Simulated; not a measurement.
# O2Cl2F2, PBE: a self-consistent calculation at fixed positions

Program: an electronic-structure code (development build), plane waves with its own PAW datasets. The cell is a known structure type with other elements put in, then strained and with its atoms displaced. It was generated, and needn't be a real material.

## Input

Lengths are in Å, energies in eV and positions fractional. Keys for the starting density, mixing and convergence are left out.

```yaml
crystal:
  lattice:
    - [3.445606, 0.003543, 0.001565]
    - [0.003543, 3.464131, -0.00179]
    - [0.00274, -0.003135, 6.06661]
  atoms:
    - { symbol: O, position: [0.178571, 0.28942, 0.187841] }
    - { symbol: O, position: [0.7611, 0.699317, 0.805973] }
    - { symbol: Cl, position: [0.212635, 0.209362, 0.657755] }
    - { symbol: Cl, position: [0.750153, 0.789365, 0.355528] }
    - { symbol: F, position: [0.774643, 0.291811, 0.987987] }
    - { symbol: F, position: [0.217903, 0.743262, 0.038886] }
kpoints:
  mp_grid: { grid: [5, 5, 3], shift: [0.0, 0.5, 0.0] }
magnetization:
  spin_polarized: false
scf:
  occupations: { method: fermi_dirac }
  lower_state_search: "off"
hamiltonian:
  pseudopotentials: { kind: paw }
  xc: pbe
basis:
  ecutwfc: 420
```

## Result

- Free energy: -4891.8453 eV per cell, -815.3076 eV per atom (its zero depends on the PAW datasets)
- Energy extrapolated to zero smearing: -4891.7169 eV per cell
- Valence electrons: 40
- k-points at the start of the run: 38
- Spin: not polarised

Electrons near each atom are the smooth valence density's integral over a sphere (radii in Å: O 0.95, Cl 1.28, F 0.96). The spheres may overlap, only waves up to 11 Å⁻¹ are summed, and the values aren't ionic charges.

| Atom | Electrons |
|---|---|
| O 1 | 5.12 |
| O 2 | 5.12 |
| Cl 3 | 5.86 |
| Cl 4 | 5.87 |
| F 5 | 6.47 |
| F 6 | 6.47 |

Long-wave Fourier components of the smooth valence density, as its integral over the cell times exp(-iG·r), in electrons:

| h k l | d, Å | Re | Im |
|---|---|---|---|
| 0 0 1 | 6.067 | 10.1 | -0.71 |
| 0 1 0 | 3.464 | -2.22 | 0.16 |
| 1 0 0 | 3.446 | 5.17 | 0.59 |
| 0 0 2 | 3.033 | 1.63 | -1.72 |
| 0 1 -1 | 3.010 | -2.76 | -0.04 |
| 0 1 1 | 3.007 | -3.88 | -0.59 |
| 1 0 1 | 2.997 | -1.53 | -1.03 |
| 1 0 -1 | 2.995 | 5.78 | 0.81 |
| 1 1 0 | 2.445 | -2.52 | -2.87 |
| 1 -1 0 | 2.440 | 1.41 | 0.20 |
| 0 1 -2 | 2.283 | 5.04 | 0.01 |
| 0 1 2 | 2.281 | -5.49 | -0.25 |
| 1 0 2 | 2.278 | -10.5 | -1.14 |
| 1 0 -2 | 2.276 | 10.6 | 1.89 |

This state isn't known to be the ground state.
